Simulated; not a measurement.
# CsI, PBE with spin-orbit coupling: a self-consistent calculation at fixed positions

Program: an electronic-structure code (development build), plane waves with its own PAW datasets. The cell is a known structure type with other elements put in, at an estimated volume. It was generated, and needn't be a real material.

## Input

Lengths are in Å, energies in eV and positions fractional. Keys for the starting density, mixing and convergence are left out.

```yaml
crystal:
  lattice:
    - [0.0, 3.693746, 3.693746]
    - [3.693746, 0.0, 3.693746]
    - [3.693746, 3.693746, 0.0]
  atoms:
    - { symbol: Cs, position: [0.0, 0.0, 0.0] }
    - { symbol: I, position: [0.5, 0.5, 0.5] }
kpoints:
  mp_grid: { grid: [4, 4, 4], shift: [0.0, 0.0, 0.0] }
magnetization:
  noncollinear: true
  spin_orbit: true
scf:
  occupations: { method: fermi_dirac }
hamiltonian:
  pseudopotentials: { kind: paw_fr }
  xc: pbe
basis:
  ecutwfc: 420
```

## Result

- Free energy: -13193.9784 eV per cell, -6596.9892 eV per atom (its zero depends on the PAW datasets)
- Energy extrapolated to zero smearing: -13193.9784 eV per cell
- Valence electrons: 26
- k-points at the start of the run: 8
- Spin: spinor wavefunctions, with every site's spin moment under 0.01 μB

Electrons near each atom are the smooth valence density's integral over a sphere (radii in Å: Cs 1.40, I 1.40). The spheres may overlap, only waves up to 11 Å⁻¹ are summed, and the values aren't ionic charges.

| Atom | Electrons |
|---|---|
| Cs 1 | 6.69 |
| I 2 | 15.17 |

Long-wave Fourier components of the smooth valence density, as its integral over the cell times exp(-iG·r), in electrons:

| h k l | d, Å | Re | Im |
|---|---|---|---|
| 0 0 1 | 4.265 | -7.95 | 0.00 |
| 0 1 0 | 4.265 | -7.95 | 0.00 |
| 1 0 0 | 4.265 | -7.95 | 0.00 |
| 1 1 1 | 4.265 | -7.95 | 0.00 |
| 0 1 1 | 3.694 | 16.2 | 0.00 |
| 1 0 1 | 3.694 | 16.2 | 0.00 |
| 1 1 0 | 3.694 | 16.2 | 0.00 |
| 0 1 -1 | 2.612 | 11.0 | 0.00 |
| 1 0 -1 | 2.612 | 11.0 | 0.00 |
| 1 1 2 | 2.612 | 11.0 | 0.00 |
| 1 2 1 | 2.612 | 11.0 | 0.00 |
| 1 -1 0 | 2.612 | 11.0 | 0.00 |
| 2 1 1 | 2.612 | 11.0 | 0.00 |
| 0 1 2 | 2.227 | -6.17 | 0.00 |

This state isn't known to be the ground state.
